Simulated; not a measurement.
# Li4Be2Si2O8, PBE: a self-consistent calculation at fixed positions

Program: an electronic-structure code (development build), plane waves with its own PAW datasets. The cell is disordered. It was generated, and needn't be a real material.

## Input

Lengths are in Å, energies in eV and positions fractional. Keys for the starting density, mixing and convergence are left out.

```yaml
crystal:
  lattice:
    - [5.703675, -0.877902, 0.84322]
    - [0.685821, 4.874768, -0.135113]
    - [-1.324144, -0.688662, 5.334806]
  atoms:
    - { symbol: Li, position: [0.866815, 0.502597, 0.451787] }
    - { symbol: Li, position: [0.195299, 0.043874, 0.7487] }
    - { symbol: Li, position: [0.521945, 0.719974, 0.667725] }
    - { symbol: Li, position: [0.322035, 0.149256, 0.327253] }
    - { symbol: Be, position: [0.898547, 0.756793, 0.853719] }
    - { symbol: Be, position: [0.459404, 0.580778, 0.241733] }
    - { symbol: Si, position: [0.666961, 0.415273, 0.941233] }
    - { symbol: Si, position: [0.936191, 0.145564, 0.111228] }
    - { symbol: O, position: [0.581566, 0.143726, 0.623753] }
    - { symbol: O, position: [0.166029, 0.446777, 0.066811] }
    - { symbol: O, position: [0.174187, 0.594296, 0.713605] }
    - { symbol: O, position: [0.822473, 0.946628, 0.552741] }
    - { symbol: O, position: [0.973999, 0.375287, 0.800318] }
    - { symbol: O, position: [0.588505, 0.039257, 0.073011] }
    - { symbol: O, position: [0.100487, 0.792924, 0.156535] }
    - { symbol: O, position: [0.201008, 0.69345, 0.430619] }
kpoints:
  mp_grid: { grid: [3, 4, 4], shift: [0.5, 0.0, 0.5] }
magnetization:
  spin_polarized: false
scf:
  occupations: { method: fermi_dirac }
  lower_state_search: "off"
hamiltonian:
  pseudopotentials: { kind: paw }
  xc: pbe
basis:
  ecutwfc: 420
```

## Result

- Free energy: -6797.7171 eV per cell, -424.8573 eV per atom (its zero depends on the PAW datasets)
- Energy extrapolated to zero smearing: -6797.6006 eV per cell
- Valence electrons: 72
- k-points at the start of the run: 24
- Spin: not polarised

Electrons near each atom are the smooth valence density's integral over a sphere (radii in Å: Li 1.40, Be 1.31, Si 1.40, O 0.95). The spheres may overlap, only waves up to 11 Å⁻¹ are summed, and the values aren't ionic charges.

| Atom | Electrons |
|---|---|
| Li 1 | 3.10 |
| Li 2 | 2.94 |
| Li 3 | 3.16 |
| Li 4 | 2.94 |
| Be 5 | 2.36 |
| Be 6 | 1.85 |
| Si 7 | 3.70 |
| Si 8 | 3.71 |
| O 9 | 5.49 |
| O 10 | 5.57 |
| O 11 | 5.53 |
| O 12 | 5.40 |
| O 13 | 5.61 |
| O 14 | 5.52 |
| O 15 | 5.55 |
| O 16 | 5.53 |

Long-wave Fourier components of the smooth valence density, as the integral over the cell of the density times exp(-iG·r), in electrons:

| h k l | d, Å | Re | Im |
|---|---|---|---|
| 1 0 0 | 5.812 | 9.64 | -4.99 |
| 0 0 1 | 5.429 | 0.09 | 5.24 |
| 0 1 0 | 4.839 | -0.72 | 2.37 |
| 1 0 -1 | 4.136 | 7.17 | -2.66 |
| 0 1 -1 | 3.998 | -7.29 | -2.77 |
| 1 0 1 | 3.818 | -2.61 | -1.39 |
| 1 -1 0 | 3.778 | -18.6 | 5.45 |
| 1 1 0 | 3.663 | -1.93 | 16.1 |
| 1 1 -1 | 3.346 | -7.34 | -0.59 |
| 0 1 1 | 3.321 | 0.62 | -8.74 |
| 1 -1 1 | 3.244 | -6.28 | -0.73 |
| 1 -1 -1 | 2.975 | 4.92 | 4.73 |
| 2 0 0 | 2.906 | -1.42 | -14.4 |
| 1 1 1 | 2.800 | -1.60 | -4.99 |

This state isn't known to be the ground state.
